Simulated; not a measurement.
# Cd2O2, a composed functional: a self-consistent calculation at fixed positions

Program: an electronic-structure code (development build), plane waves with its own PAW datasets. The cell is strained, with displaced atoms. It was generated, and needn't be a real material.

## Input

Lengths are in Å, energies in eV and positions fractional. Keys for the starting density, mixing and convergence are left out.

```yaml
crystal:
  lattice:
    - [-2.34353, -0.046053, 2.350877]
    - [2.373115, 0.015938, 2.380463]
    - [0.061991, 4.619495, -0.030115]
  atoms:
    - { symbol: Cd, position: [0.982285, 0.990398, 0.005039] }
    - { symbol: Cd, position: [0.506755, 0.504742, 0.495936] }
    - { symbol: O, position: [0.002389, 0.979889, 0.501595] }
    - { symbol: O, position: [0.493742, 0.510751, 0.997832] }
kpoints:
  mp_grid: { grid: [5, 5, 4], shift: [0.5, 0.5, 0.0] }
magnetization:
  spin_polarized: false
scf:
  occupations: { method: fermi_dirac }
  lower_state_search: "off"
hamiltonian:
  pseudopotentials: { kind: paw }
  xc: { exchange: slater, correlation: none }
basis:
  ecutwfc: 420
```

## Result

- Free energy: -17065.2848 eV per cell, -4266.3212 eV per atom (its zero depends on the PAW datasets)
- Energy extrapolated to zero smearing: -17065.2833 eV per cell
- Valence electrons: 52
- k-points at the start of the run: 51
- Spin: not polarised

Electrons near each atom are the smooth valence density's integral over a sphere (radii in Å: Cd 1.40, O 0.95). The spheres may overlap, only waves up to 11 Å⁻¹ are summed, and the values aren't ionic charges.

| Atom | Electrons |
|---|---|
| Cd 1 | 18.76 |
| Cd 2 | 18.76 |
| O 3 | 5.53 |
| O 4 | 5.53 |

Long-wave Fourier components of the smooth valence density, as its integral over the cell times exp(-iG·r), in electrons:

| h k l | d, Å | Re | Im |
|---|---|---|---|
| 0 0 1 | 4.618 | 0.00 | -0.82 |
| 0 1 0 | 3.361 | -0.05 | 2.21 |
| 1 0 0 | 3.318 | -0.07 | 1.93 |
| 1 0 -1 | 2.731 | 16.7 | 0.85 |
| 0 1 1 | 2.730 | 16.8 | 0.05 |
| 0 1 -1 | 2.705 | 16.7 | 0.23 |
| 1 0 1 | 2.660 | 16.5 | 0.66 |
| 1 1 0 | 2.365 | 29.3 | 1.40 |
| 1 -1 0 | 2.358 | 29.3 | 0.30 |
| 0 0 2 | 2.309 | 28.8 | -0.11 |
| 1 -1 -1 | 2.123 | -0.01 | 1.92 |
| 1 1 -1 | 2.117 | -0.14 | 2.46 |
| 1 1 1 | 2.094 | -0.07 | 1.46 |
| 1 -1 1 | 2.077 | 0.01 | 0.90 |

This state isn't known to be the ground state.
